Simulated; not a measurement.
# Tb2Bi2, LDA: a self-consistent calculation at fixed positions

Program: an electronic-structure code (development build), plane waves with its own PAW datasets. The cell is a known structure type with other elements put in, at an estimated volume. It was generated, and needn't be a real material.

## Input

Lengths are in Å, energies in eV and positions fractional. Keys for the starting density, mixing and convergence are left out.

```yaml
crystal:
  lattice:
    - [0.0, 4.549875, 0.0]
    - [4.549875, 0.0, 0.0]
    - [2.274938, 2.274938, -5.650054]
  atoms:
    - { symbol: Tb, position: [0.0, 0.0, 0.0], spin: 6.0 }
    - { symbol: Tb, position: [0.75, 0.25, 0.5], spin: 6.0 }
    - { symbol: Bi, position: [0.5, 0.5, 0.0], spin: 0.0 }
    - { symbol: Bi, position: [0.25, 0.75, 0.5], spin: 0.0 }
kpoints:
  mp_grid: { grid: [4, 4, 3], shift: [0.0, 0.0, 0.5] }
magnetization:
  spin_polarized: true
  magnetic_field: -4.08
scf:
  occupations: { method: gaussian, width: 0.1129 }
hamiltonian:
  pseudopotentials: { kind: paw }
  xc: lda
basis:
  ecutwfc: 420
```

## Result

- Free energy: -43642.1974 eV per cell, -10910.5493 eV per atom (its zero depends on the PAW datasets)
- Energy extrapolated to zero smearing: -43642.1184 eV per cell
- Valence electrons: 68
- k-points at the start of the run: 17
- Spin: collinear
- Total spin moment of the cell: about -11.4 μB

Electrons near each atom are the smooth valence density's integral over a sphere (radii in Å: Tb 1.40, Bi 1.40). The spheres may overlap, only waves up to 11 Å⁻¹ are summed, and the values aren't ionic charges. The spin moments are the program's own, from other spheres that don't overlap.

| Atom | Electrons | Spin moment, μB |
|---|---|---|
| Tb 1 | 16.76 | -5.72 |
| Tb 2 | 16.76 | -5.72 |
| Bi 3 | 12.98 | 0.03 |
| Bi 4 | 12.98 | 0.03 |

Long-wave Fourier components of the smooth valence density, as its integral over the cell times exp(-iG·r), in electrons:

| h k l | d, Å | Re | Im |
|---|---|---|---|
| 0 1 0 | 4.221 | 3.65 | -3.65 |
| 0 1 1 | 4.221 | 3.64 | 3.64 |
| 1 0 0 | 4.221 | 3.65 | 3.65 |
| 1 0 1 | 4.221 | 3.64 | -3.64 |
| 0 1 2 | 2.901 | 3.57 | -3.57 |
| 0 1 -1 | 2.901 | 3.58 | 3.58 |
| 1 0 2 | 2.901 | 3.57 | 3.57 |
| 1 0 -1 | 2.901 | 3.58 | -3.58 |
| 0 0 2 | 2.825 | 36.9 | 0.00 |
| 1 1 0 | 2.796 | 36.3 | 0.00 |
| 1 1 2 | 2.796 | 36.3 | 0.00 |
| 1 -1 1 | 2.796 | 36.3 | 0.00 |
| 1 -1 -1 | 2.796 | 36.3 | 0.00 |
| 0 2 1 | 2.275 | 28.7 | 0.00 |

This state isn't known to be the ground state. An open f shell has many self-consistent states, and a run often ends in a higher one.
